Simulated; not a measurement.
# P4Ti4Co4, r2SCAN: a self-consistent calculation at fixed positions

Program: an electronic-structure code (development build), plane waves with its own PAW datasets. The cell is a known structure type with other elements put in, then strained and with its atoms displaced. It was generated, and needn't be a real material.

## Input

Lengths are in Å, energies in eV and positions fractional. Keys for the starting density, mixing and convergence are left out.

```yaml
crystal:
  lattice:
    - [5.695772, 0.061782, -0.051394]
    - [0.039445, 3.629351, -0.031177]
    - [-0.059131, -0.056183, 6.420531]
  atoms:
    - { symbol: P, position: [0.757405, 0.33362, 0.366746] }
    - { symbol: P, position: [0.739763, 0.731227, 0.894386] }
    - { symbol: P, position: [0.274492, 0.17802, 0.158942] }
    - { symbol: P, position: [0.29129, 0.680834, 0.604133] }
    - { symbol: Ti, position: [0.044414, 0.29725, 0.819132] }
    - { symbol: Ti, position: [0.483873, 0.699266, 0.343583] }
    - { symbol: Ti, position: [0.508838, 0.224696, 0.649415] }
    - { symbol: Ti, position: [0.922413, 0.724509, 0.19983] }
    - { symbol: Co, position: [0.137856, 0.287975, 0.453776] }
    - { symbol: Co, position: [0.362132, 0.722899, 0.911039] }
    - { symbol: Co, position: [0.629213, 0.230919, 0.084288] }
    - { symbol: Co, position: [0.905558, 0.826417, 0.556824] }
kpoints:
  mp_grid: { grid: [3, 5, 3], shift: [0.5, 0.0, 0.5] }
magnetization:
  spin_polarized: false
scf:
  occupations: { method: fermi_dirac }
  lower_state_search: "off"
hamiltonian:
  pseudopotentials: { kind: paw }
  xc: r2scan
basis:
  ecutwfc: 500
```

## Result

- Free energy: -33583.8160 eV per cell, -2798.6513 eV per atom (its zero depends on the PAW datasets)
- Energy extrapolated to zero smearing: -33583.7097 eV per cell
- Valence electrons: 136
- k-points at the start of the run: 23
- Spin: not polarised

Electrons near each atom are the smooth valence density's integral over a sphere (radii in Å: P 1.39, Ti 1.40, Co 1.39). The spheres may overlap, only waves up to 11 Å⁻¹ are summed, and the values aren't ionic charges.

| Atom | Electrons |
|---|---|
| P 1 | 6.50 |
| P 2 | 5.46 |
| P 3 | 5.51 |
| P 4 | 6.91 |
| Ti 5 | 11.35 |
| Ti 6 | 12.29 |
| Ti 7 | 11.83 |
| Ti 8 | 11.91 |
| Co 9 | 18.29 |
| Co 10 | 17.69 |
| Co 11 | 18.03 |
| Co 12 | 17.61 |

Long-wave Fourier components of the smooth valence density, as the integral over the cell of the density times exp(-iG·r), in electrons:

| h k l | d, Å | Re | Im |
|---|---|---|---|
| 0 0 1 | 6.419 | -7.93 | -0.81 |
| 1 0 0 | 5.694 | -1.03 | -2.03 |
| 1 0 -1 | 4.298 | -30.2 | 2.53 |
| 1 0 1 | 4.222 | -9.86 | 6.06 |
| 0 1 0 | 3.628 | -4.41 | -0.88 |
| 0 0 2 | 3.209 | 16.4 | 0.27 |
| 0 1 -1 | 3.182 | -1.96 | -1.55 |
| 0 1 1 | 3.136 | -2.35 | 3.56 |
| 1 1 0 | 3.090 | -0.20 | 9.04 |
| 1 -1 0 | 3.030 | 2.96 | 5.99 |
| 2 0 0 | 2.847 | 17.6 | 3.26 |
| 1 0 -2 | 2.818 | -22.1 | -3.36 |
| 1 1 -1 | 2.811 | 18.3 | -6.86 |
| 1 0 2 | 2.775 | 26.4 | -3.02 |

This state isn't known to be the ground state. Spin polarisation was switched off, and a magnetic state may lie much lower.
